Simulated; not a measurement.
# Cs2Zn2Cl6, revPBE: a self-consistent calculation at fixed positions

Program: an electronic-structure code (development build), plane waves with its own PAW datasets. The cell is a known structure type with other elements put in, then strained and with its atoms displaced. It was generated, and needn't be a real material.

## Input

Lengths are in Å, energies in eV and positions fractional. Keys for the starting density, mixing and convergence are left out.

```yaml
crystal:
  lattice:
    - [7.304627, 0.016573, -0.170957]
    - [-3.637961, 6.553355, 0.075199]
    - [-0.143174, -0.00994, 6.182856]
  atoms:
    - { symbol: Cs, position: [0.350865, 0.667517, 0.77013] }
    - { symbol: Cs, position: [0.653927, 0.321835, 0.204213] }
    - { symbol: Zn, position: [0.994845, 0.01056, 0.02902] }
    - { symbol: Zn, position: [0.977437, 0.990021, 0.537833] }
    - { symbol: Cl, position: [0.152648, 0.799575, 0.209147] }
    - { symbol: Cl, position: [0.347307, 0.203753, 0.714839] }
    - { symbol: Cl, position: [0.15199, 0.25454, 0.277219] }
    - { symbol: Cl, position: [0.829449, 0.13046, 0.745009] }
    - { symbol: Cl, position: [0.631893, 0.83449, 0.214752] }
    - { symbol: Cl, position: [0.878396, 0.700519, 0.792514] }
kpoints:
  mp_grid: { grid: [3, 3, 3], shift: [0.5, 0.0, 0.5] }
magnetization:
  spin_polarized: false
scf:
  occupations: { method: gaussian, width: 0.0239 }
  lower_state_search: "off"
hamiltonian:
  pseudopotentials: { kind: paw }
  xc: revpbe
basis:
  ecutwfc: 420
```

## Result

- Free energy: -24507.9653 eV per cell, -2450.7965 eV per atom (its zero depends on the PAW datasets)
- Energy extrapolated to zero smearing: -24507.9653 eV per cell
- Valence electrons: 84
- k-points at the start of the run: 14
- Spin: not polarised

Electrons near each atom are the smooth valence density's integral over a sphere (radii in Å: Cs 1.40, Zn 1.40, Cl 1.28). The spheres may overlap, only waves up to 11 Å⁻¹ are summed, and the values aren't ionic charges.

| Atom | Electrons |
|---|---|
| Cs 1 | 6.71 |
| Cs 2 | 6.70 |
| Zn 3 | 11.12 |
| Zn 4 | 11.05 |
| Cl 5 | 6.21 |
| Cl 6 | 6.21 |
| Cl 7 | 6.29 |
| Cl 8 | 6.27 |
| Cl 9 | 6.20 |
| Cl 10 | 6.23 |

Long-wave Fourier components of the smooth valence density, as its integral over the cell times exp(-iG·r), in electrons:

| h k l | d, Å | Re | Im |
|---|---|---|---|
| 0 1 0 | 6.562 | 24.1 | 0.37 |
| 1 0 0 | 6.390 | 20.2 | 1.00 |
| 1 -1 0 | 6.367 | 22.8 | 2.24 |
| 0 0 1 | 6.178 | 4.79 | 0.84 |
| 1 0 -1 | 4.538 | 0.26 | 0.90 |
| 1 -1 -1 | 4.523 | -0.42 | -3.67 |
| 0 1 -1 | 4.505 | 0.58 | 4.12 |
| 0 1 1 | 4.491 | -1.94 | 3.28 |
| 1 0 1 | 4.351 | -0.29 | 2.83 |
| 1 -1 1 | 4.349 | -3.63 | 0.72 |
| 1 1 0 | 3.759 | 19.0 | 4.33 |
| 1 -2 0 | 3.745 | 19.8 | 10.1 |
| 2 -1 0 | 3.649 | 17.1 | -1.34 |
| 0 2 0 | 3.281 | -2.66 | -2.83 |

This state isn't known to be the ground state.
